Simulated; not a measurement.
# Pt2F6, r2SCANh: a self-consistent calculation at fixed positions

Program: an electronic-structure code (development build), plane waves with its own PAW datasets. The cell is a known structure type with other elements put in, at an estimated volume. It was generated, and needn't be a real material.

## Input

Lengths are in Å, energies in eV and positions fractional. Keys for the starting density, mixing and convergence are left out.

```yaml
crystal:
  lattice:
    - [2.418994, -4.317655, 0.0]
    - [0.0, 2.83645, -4.055637]
    - [2.643794, 4.317655, 0.0]
  atoms:
    - { symbol: Pt, position: [0.237, 0.763, 0.711] }
    - { symbol: Pt, position: [0.763, 0.237, 0.289] }
    - { symbol: F, position: [0.43, 0.0, 0.0] }
    - { symbol: F, position: [0.0, 0.43, 0.0] }
    - { symbol: F, position: [0.57, 0.57, 0.0] }
    - { symbol: F, position: [0.07, 0.5, 0.5] }
    - { symbol: F, position: [0.5, 0.07, 0.5] }
    - { symbol: F, position: [0.93, 0.93, 0.5] }
kpoints:
  mp_grid: { grid: [3, 3, 3], shift: [0, 0, 0] }
magnetization:
  spin_polarized: false
scf:
  occupations: { method: fermi_dirac }
hamiltonian:
  pseudopotentials: { kind: paw }
  xc: r2scanh
basis:
  ecutwfc: 500
```

## Result

The hybrid ran on the mesh above. Its free energy and density were then corrected to a 5×5×4 mesh, by adding the change that an r2SCAN run showed between the two meshes.

- Free energy: -29909.3947 eV per cell, -3738.6743 eV per atom (its zero depends on the PAW datasets)
- Valence electrons: 78
- k-points at the start of the run: 6
- Spin: not polarised

Electrons near each atom are the smooth valence density's integral over a sphere (radii in Å: Pt 1.40, F 0.96). The spheres may overlap, only waves up to 11 Å⁻¹ are summed, and the values aren't ionic charges.

| Atom | Electrons |
|---|---|
| Pt 1 | 19.58 |
| Pt 2 | 19.58 |
| F 3 | 6.92 |
| F 4 | 6.92 |
| F 5 | 6.93 |
| F 6 | 7.25 |
| F 7 | 7.25 |
| F 8 | 7.25 |

Long-wave Fourier components of the smooth valence density, as its integral over the cell times exp(-iG·r), in electrons:

| h k l | d, Å | Re | Im |
|---|---|---|---|
| 0 0 1 | 4.179 | -6.31 | 0.00 |
| 1 0 0 | 4.056 | 2.11 | 0.00 |
| 1 -1 -1 | 4.056 | 2.11 | 0.00 |
| 0 1 0 | 4.056 | 2.11 | 0.00 |
| 1 -1 0 | 3.538 | -33.5 | 0.00 |
| 1 0 -1 | 3.538 | -33.6 | 0.00 |
| 0 1 1 | 3.538 | -33.6 | 0.00 |
| 0 1 -1 | 2.530 | 9.14 | 0.00 |
| 1 0 1 | 2.530 | 9.14 | 0.00 |
| 1 -1 -2 | 2.530 | 9.16 | 0.00 |
| 2 -1 -1 | 2.475 | 6.32 | -0.02 |
| 1 1 0 | 2.475 | 6.33 | 0.02 |
| 1 -2 -1 | 2.475 | 6.32 | 0.02 |
| 1 -1 1 | 2.164 | 5.96 | 0.00 |

This state isn't known to be the ground state.
